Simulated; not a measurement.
# Sn2Al2Sr3S2Au4, r2SCAN: a self-consistent calculation at fixed positions

Program: an electronic-structure code (development build), plane waves with its own PAW datasets. The cell is a stack of two films. It was generated, and needn't be a real material.

## Input

Lengths are in Å, energies in eV and positions fractional. Keys for the starting density, mixing and convergence are left out.

```yaml
crystal:
  lattice:
    - [5.009153, -0.090582, 0.145097]
    - [-0.086227, 4.795061, 0.026957]
    - [0.443312, 0.08652, 15.713135]
  atoms:
    - { symbol: Sn, position: [0.955999, 0.300006, 0.474407] }
    - { symbol: Sn, position: [0.447155, 0.790378, 0.215048] }
    - { symbol: Al, position: [0.955404, 0.799109, 0.574063] }
    - { symbol: Al, position: [0.453796, 0.291344, 0.119421] }
    - { symbol: Sr, position: [0.953529, 0.812952, 0.039261] }
    - { symbol: Sr, position: [0.952181, 0.302014, 0.25596] }
    - { symbol: Sr, position: [0.456166, 0.800454, 0.427305] }
    - { symbol: S, position: [0.203258, 0.071062, 0.768993] }
    - { symbol: S, position: [0.717887, 0.536208, 0.948811] }
    - { symbol: Au, position: [0.473227, 0.315216, 0.857034] }
    - { symbol: Au, position: [0.963376, 0.338642, 0.682563] }
    - { symbol: Au, position: [0.477509, 0.813336, 0.675823] }
    - { symbol: Au, position: [0.979477, 0.83415, 0.8619] }
kpoints:
  mp_grid: { grid: [4, 4, 2], shift: [0.0, 0.5, 0.0] }
magnetization:
  spin_polarized: false
scf:
  occupations: { method: gaussian, width: 0.0167 }
  lower_state_search: "off"
hamiltonian:
  pseudopotentials: { kind: paw }
  xc: r2scan
basis:
  ecutwfc: 500
```

## Result

- Free energy: -78290.6940 eV per cell, -6022.3611 eV per atom (its zero depends on the PAW datasets)
- Energy extrapolated to zero smearing: -78290.6934 eV per cell
- Valence electrons: 152
- k-points at the start of the run: 16
- Spin: not polarised

Electrons near each atom are the smooth valence density's integral over a sphere (radii in Å: Sn 1.40, Al 1.40, Sr 1.40, S 1.32, Au 1.40). The spheres may overlap, only waves up to 11 Å⁻¹ are summed, and the values aren't ionic charges.

| Atom | Electrons |
|---|---|
| Sn 1 | 12.25 |
| Sn 2 | 12.31 |
| Al 3 | 1.82 |
| Al 4 | 1.84 |
| Sr 5 | 8.26 |
| Sr 6 | 8.01 |
| Sr 7 | 7.98 |
| S 8 | 6.01 |
| S 9 | 5.79 |
| Au 10 | 18.02 |
| Au 11 | 17.81 |
| Au 12 | 17.78 |
| Au 13 | 18.23 |

Long-wave Fourier components of the smooth valence density, as its integral over the cell times exp(-iG·r), in electrons:

| h k l | d, Å | Re | Im |
|---|---|---|---|
| 0 0 1 | 15.693 | 3.20 | 37.7 |
| 0 0 2 | 7.846 | -23.4 | 9.28 |
| 0 0 3 | 5.231 | -9.95 | 6.58 |
| 1 0 0 | 5.001 | 7.06 | 2.54 |
| 1 0 1 | 4.846 | -2.43 | 7.56 |
| 0 1 0 | 4.792 | 0.98 | 5.92 |
| 1 0 -1 | 4.687 | -2.49 | -3.62 |
| 0 1 1 | 4.600 | 8.93 | 10.7 |
| 0 1 -1 | 4.567 | -4.26 | 9.99 |
| 1 0 2 | 4.331 | 12.9 | 12.3 |
| 0 1 2 | 4.113 | 3.13 | -0.15 |
| 1 0 -2 | 4.111 | 13.2 | 9.02 |
| 0 1 -2 | 4.067 | -11.9 | 0.63 |
| 0 0 4 | 3.923 | -7.12 | 31.4 |

This state isn't known to be the ground state.
